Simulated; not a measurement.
# Y2Mn2O6, PBEsol: a self-consistent calculation at fixed positions

Program: an electronic-structure code (development build), plane waves with its own PAW datasets. The cell is strained, with displaced atoms. It was generated, and needn't be a real material.

## Input

Lengths are in Å, energies in eV and positions fractional. Keys for the starting density, mixing and convergence are left out.

```yaml
crystal:
  lattice:
    - [1.76305, 3.050607, 0.00331]
    - [-3.533525, 0.004281, -0.002583]
    - [0.008079, 0.00729, 10.99607]
  atoms:
    - { symbol: "Y", position: [0.94639, 0.018948, 0.007028] }
    - { symbol: "Y", position: [0.016125, 0.999947, 0.503765] }
    - { symbol: Mn, position: [0.71248, 0.362061, 0.249887] }
    - { symbol: Mn, position: [0.385124, 0.662938, 0.765268] }
    - { symbol: O, position: [0.005377, 0.982093, 0.26293] }
    - { symbol: O, position: [0.038103, 0.015955, 0.760298] }
    - { symbol: O, position: [0.677772, 0.371916, 0.098712] }
    - { symbol: O, position: [0.324621, 0.676372, 0.593631] }
    - { symbol: O, position: [0.634759, 0.303641, 0.401532] }
    - { symbol: O, position: [0.350764, 0.660663, 0.907754] }
kpoints:
  mp_grid: { grid: [6, 6, 2], shift: [0.5, 0.0, 0.5] }
magnetization:
  spin_polarized: false
scf:
  occupations: { method: fermi_dirac }
  lower_state_search: "off"
hamiltonian:
  pseudopotentials: { kind: paw }
  xc: pbesol
basis:
  ecutwfc: 420
```

## Result

- Free energy: -18698.5273 eV per cell, -1869.8527 eV per atom (its zero depends on the PAW datasets)
- Energy extrapolated to zero smearing: -18698.2789 eV per cell
- Valence electrons: 88
- k-points at the start of the run: 36
- Spin: not polarised

Electrons near each atom are the smooth valence density's integral over a sphere (radii in Å: Y 1.40, Mn 1.40, O 0.95). The spheres may overlap, only waves up to 11 Å⁻¹ are summed, and the values aren't ionic charges.

| Atom | Electrons |
|---|---|
| Y 1 | 9.17 |
| Y 2 | 9.07 |
| Mn 3 | 16.36 |
| Mn 4 | 16.17 |
| O 5 | 5.61 |
| O 6 | 5.60 |
| O 7 | 5.88 |
| O 8 | 5.75 |
| O 9 | 5.83 |
| O 10 | 5.97 |

Long-wave Fourier components of the smooth valence density, as its integral over the cell times exp(-iG·r), in electrons:

| h k l | d, Å | Re | Im |
|---|---|---|---|
| 0 0 1 | 10.996 | 1.26 | -0.61 |
| 0 0 2 | 5.498 | -12.3 | 2.88 |
| 0 0 3 | 3.665 | -2.95 | 0.28 |
| 0 1 0 | 3.062 | -1.59 | 0.73 |
| 1 -1 0 | 3.055 | 3.01 | 2.05 |
| 1 0 0 | 3.053 | -0.69 | 3.02 |
| 0 1 -1 | 2.950 | 21.9 | -0.71 |
| 0 1 1 | 2.949 | -26.4 | 2.25 |
| 1 -1 1 | 2.945 | -26.4 | 7.96 |
| 1 0 1 | 2.942 | 25.3 | -2.77 |
| 1 -1 -1 | 2.942 | 27.7 | 0.06 |
| 1 0 -1 | 2.941 | -26.8 | 7.59 |
| 0 0 4 | 2.749 | 23.8 | -7.20 |
| 0 1 -2 | 2.675 | 9.77 | -1.50 |

This state isn't known to be the ground state.
